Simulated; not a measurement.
# O4Br2Cd2Bi2, PBEsol: a self-consistent calculation at fixed positions

Program: an electronic-structure code (development build), plane waves with its own PAW datasets. The cell is a known structure type with other elements put in, at an estimated volume. It was generated, and needn't be a real material.

## Input

Lengths are in Å, energies in eV and positions fractional. Keys for the starting density, mixing and convergence are left out.

```yaml
crystal:
  lattice:
    - [7.837967, 0.0, 0.0]
    - [0.0, 4.276185, 0.0]
    - [-1.250988, 0.0, 6.132886]
  atoms:
    - { symbol: O, position: [0.864, 0.25, 0.513] }
    - { symbol: O, position: [0.136, 0.75, 0.487] }
    - { symbol: O, position: [0.4, 0.25, 0.555] }
    - { symbol: O, position: [0.6, 0.75, 0.445] }
    - { symbol: Br, position: [0.8182, 0.75, 0.036] }
    - { symbol: Br, position: [0.1818, 0.25, 0.964] }
    - { symbol: Cd, position: [0.9092, 0.75, 0.6637] }
    - { symbol: Cd, position: [0.0908, 0.25, 0.3363] }
    - { symbol: Bi, position: [0.5954, 0.25, 0.3101] }
    - { symbol: Bi, position: [0.4046, 0.75, 0.6899] }
kpoints:
  mp_grid: { grid: [3, 4, 3], shift: [0.0, 0.5, 0.0] }
magnetization:
  spin_polarized: false
scf:
  occupations: { method: fermi_dirac }
  lower_state_search: "off"
hamiltonian:
  pseudopotentials: { kind: paw }
  xc: pbesol
basis:
  ecutwfc: 420
```

## Result

- Free energy: -48569.1800 eV per cell, -4856.9180 eV per atom (its zero depends on the PAW datasets)
- Energy extrapolated to zero smearing: -48569.1800 eV per cell
- Valence electrons: 108
- k-points at the start of the run: 10
- Spin: not polarised

Electrons near each atom are the smooth valence density's integral over a sphere (radii in Å: O 0.95, Br 1.40, Cd 1.40, Bi 1.40). The spheres may overlap, only waves up to 11 Å⁻¹ are summed, and the values aren't ionic charges.

| Atom | Electrons |
|---|---|
| O 1 | 5.55 |
| O 2 | 5.55 |
| O 3 | 5.57 |
| O 4 | 5.57 |
| Br 5 | 6.08 |
| Br 6 | 6.08 |
| Cd 7 | 18.64 |
| Cd 8 | 18.64 |
| Bi 9 | 12.65 |
| Bi 10 | 12.65 |

Long-wave Fourier components of the smooth valence density, as the integral over the cell of the density times exp(-iG·r), in electrons:

| h k l | d, Å | Re | Im |
|---|---|---|---|
| 1 0 0 | 7.680 | 12.8 | 0.00 |
| 0 0 1 | 6.133 | -38.4 | 0.00 |
| 1 0 -1 | 5.341 | -2.35 | 0.00 |
| 1 0 1 | 4.384 | -3.41 | 0.00 |
| 2 0 0 | 3.840 | 16.2 | 0.00 |
| 1 1 0 | 3.736 | -11.2 | 0.00 |
| 1 -1 0 | 3.736 | 11.2 | 0.00 |
| 2 0 -1 | 3.594 | 26.7 | 0.00 |
| 0 1 1 | 3.508 | -36.3 | 0.00 |
| 0 1 -1 | 3.508 | 36.3 | 0.00 |
| 1 1 -1 | 3.338 | 5.25 | 0.00 |
| 1 -1 -1 | 3.338 | -5.25 | 0.00 |
| 1 0 -2 | 3.067 | -5.50 | 0.00 |
| 0 0 2 | 3.066 | -3.17 | 0.00 |

This state isn't known to be the ground state.
